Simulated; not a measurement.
# RbC3O10Ca, a composed functional: a self-consistent calculation at fixed positions

Program: an electronic-structure code (development build), plane waves with its own PAW datasets. The cell is a crystal's, with a point defect. It was generated, and needn't be a real material.

## Input

Lengths are in Å, energies in eV and positions fractional. Keys for the starting density, mixing and convergence are left out.

```yaml
crystal:
  lattice:
    - [3.633303, -0.095506, 0.009907]
    - [-0.095506, 3.60212, -0.003222]
    - [0.039092, -0.012713, 14.941162]
  atoms:
    - { symbol: Rb, position: [0.509885, 0.491086, 0.499455] }
    - { symbol: C, position: [0.993299, 0.005343, 0.999353] }
    - { symbol: C, position: [0.011103, 0.007826, 0.277862] }
    - { symbol: C, position: [0.004439, 0.994256, 0.720292] }
    - { symbol: O, position: [0.991799, 0.495182, 0.255085] }
    - { symbol: O, position: [0.503359, 0.005087, 0.254125] }
    - { symbol: O, position: [0.003575, 0.494932, 0.744741] }
    - { symbol: O, position: [0.500916, 0.003989, 0.747466] }
    - { symbol: O, position: [0.002399, 0.004807, 0.124705] }
    - { symbol: O, position: [0.002306, 0.995977, 0.872233] }
    - { symbol: O, position: [0.005489, 0.005242, 0.393615] }
    - { symbol: O, position: [0.002417, 0.995518, 0.611482] }
    - { symbol: Ca, position: [0.510724, 0.504801, 0.855144] }
    - { symbol: O, position: [0.006658, 0.495468, 0.999866] }
    - { symbol: O, position: [0.498267, 0.002643, 0.000537] }
kpoints:
  mp_grid: { grid: [5, 5, 2], shift: [0.5, 0.0, 0.5] }
magnetization:
  spin_polarized: false
scf:
  occupations: { method: fermi_dirac }
  lower_state_search: "off"
hamiltonian:
  pseudopotentials: { kind: paw }
  xc:
    exchange: { pbe: { weight: 1.0, kappa: 0.534, mu: 0.1988 } }
    correlation: { pbe: { weight: 1.0, beta: 0.0584 } }
basis:
  ecutwfc: 420
```

## Result

- Free energy: -11425.6441 eV per cell, -761.7096 eV per atom (its zero depends on the PAW datasets)
- Energy extrapolated to zero smearing: -11425.3590 eV per cell
- Valence electrons: 91
- k-points at the start of the run: 25
- Spin: not polarised

Electrons near each atom are the smooth valence density's integral over a sphere (radii in Å: Rb 1.40, C 1.06, O 0.95, Ca 1.40). The spheres may overlap, only waves up to 11 Å⁻¹ are summed, and the values aren't ionic charges.

| Atom | Electrons |
|---|---|
| Rb 1 | 7.45 |
| C 2 | 3.23 |
| C 3 | 3.18 |
| C 4 | 3.30 |
| O 5 | 5.26 |
| O 6 | 5.25 |
| O 7 | 5.43 |
| O 8 | 5.43 |
| O 9 | 5.15 |
| O 10 | 5.43 |
| O 11 | 5.37 |
| O 12 | 5.43 |
| Ca 13 | 8.51 |
| O 14 | 5.37 |
| O 15 | 5.36 |

Long-wave Fourier components of the smooth valence density, as its integral over the cell times exp(-iG·r), in electrons:

| h k l | d, Å | Re | Im |
|---|---|---|---|
| 0 0 1 | 14.941 | 10.1 | 7.82 |
| 0 0 2 | 7.471 | -6.85 | 8.46 |
| 0 0 3 | 4.980 | 2.16 | 2.44 |
| 0 0 4 | 3.735 | 15.5 | -2.97 |
| 1 0 0 | 3.630 | 14.7 | 0.26 |
| 0 1 0 | 3.598 | 14.6 | -1.02 |
| 1 0 1 | 3.531 | 1.54 | -4.70 |
| 1 0 -1 | 3.523 | 1.66 | 4.53 |
| 0 1 -1 | 3.500 | 2.52 | 4.77 |
| 0 1 1 | 3.497 | 1.06 | -4.50 |
| 1 0 2 | 3.271 | -3.50 | -5.88 |
| 1 0 -2 | 3.258 | -2.86 | 5.72 |
| 0 1 -2 | 3.244 | -3.09 | 5.63 |
| 0 1 2 | 3.240 | -3.25 | -5.68 |

This state isn't known to be the ground state.
